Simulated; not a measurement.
# Cu2Sb2, PBE: a self-consistent calculation at fixed positions

Program: an electronic-structure code (development build), plane waves with its own PAW datasets. The cell is a known structure type with other elements put in, at an estimated volume. It was generated, and needn't be a real material.

## Input

Lengths are in Å, energies in eV and positions fractional. Keys for the starting density, mixing and convergence are left out.

```yaml
crystal:
  lattice:
    - [5.524432, 2.762216, 2.762216]
    - [2.762216, 5.524432, 2.762216]
    - [2.762216, 2.762216, 5.524432]
  atoms:
    - { symbol: Cu, position: [0.0, 0.0, 0.0], spin: 2.0 }
    - { symbol: Cu, position: [0.5, 0.5, 0.5], spin: 2.0 }
    - { symbol: Sb, position: [0.25, 0.25, 0.25] }
    - { symbol: Sb, position: [0.75, 0.75, 0.75] }
kpoints:
  mp_grid: { grid: [5, 5, 5], shift: [0.5, 0.5, 0.5] }
magnetization:
  spin_polarized: true
scf:
  occupations: { method: fermi_dirac, width: 0.0215 }
hamiltonian:
  pseudopotentials: { kind: paw }
  xc: pbe
basis:
  ecutwfc: 420
```

## Result

- Free energy: -26218.6176 eV per cell, -6554.6544 eV per atom (its zero depends on the PAW datasets)
- Energy extrapolated to zero smearing: -26218.6153 eV per cell
- Valence electrons: 68
- k-points at the start of the run: 19
- Spin: collinear, with every site's spin moment under 0.01 μB

Electrons near each atom are the smooth valence density's integral over a sphere (radii in Å: Cu 1.40, Sb 1.40). The spheres may overlap, only waves up to 11 Å⁻¹ are summed, and the values aren't ionic charges.

| Atom | Electrons |
|---|---|
| Cu 1 | 18.44 |
| Cu 2 | 18.44 |
| Sb 3 | 13.00 |
| Sb 4 | 13.00 |

Long-wave Fourier components of the smooth valence density, as its integral over the cell times exp(-iG·r), in electrons:

| h k l | d, Å | Re | Im |
|---|---|---|---|
| 0 1 1 | 3.189 | 11.3 | 0.00 |
| 1 1 0 | 3.189 | 11.3 | 0.00 |
| 1 0 1 | 3.189 | 11.3 | 0.00 |
| 2 2 2 | 3.189 | 11.3 | 0.00 |
| 1 2 1 | 2.762 | 44.3 | 0.00 |
| 1 1 2 | 2.762 | 44.3 | 0.00 |
| 2 1 1 | 2.762 | 44.3 | 0.00 |
| 1 0 -1 | 1.953 | 33.7 | 0.00 |
| 1 -1 0 | 1.953 | 33.7 | 0.00 |
| 2 3 3 | 1.953 | 33.7 | 0.00 |
| 0 1 -1 | 1.953 | 33.7 | 0.00 |
| 3 2 3 | 1.953 | 33.7 | 0.00 |
| 3 3 2 | 1.953 | 33.7 | 0.00 |
| 1 2 3 | 1.666 | 10.1 | 0.00 |

This state isn't known to be the ground state.
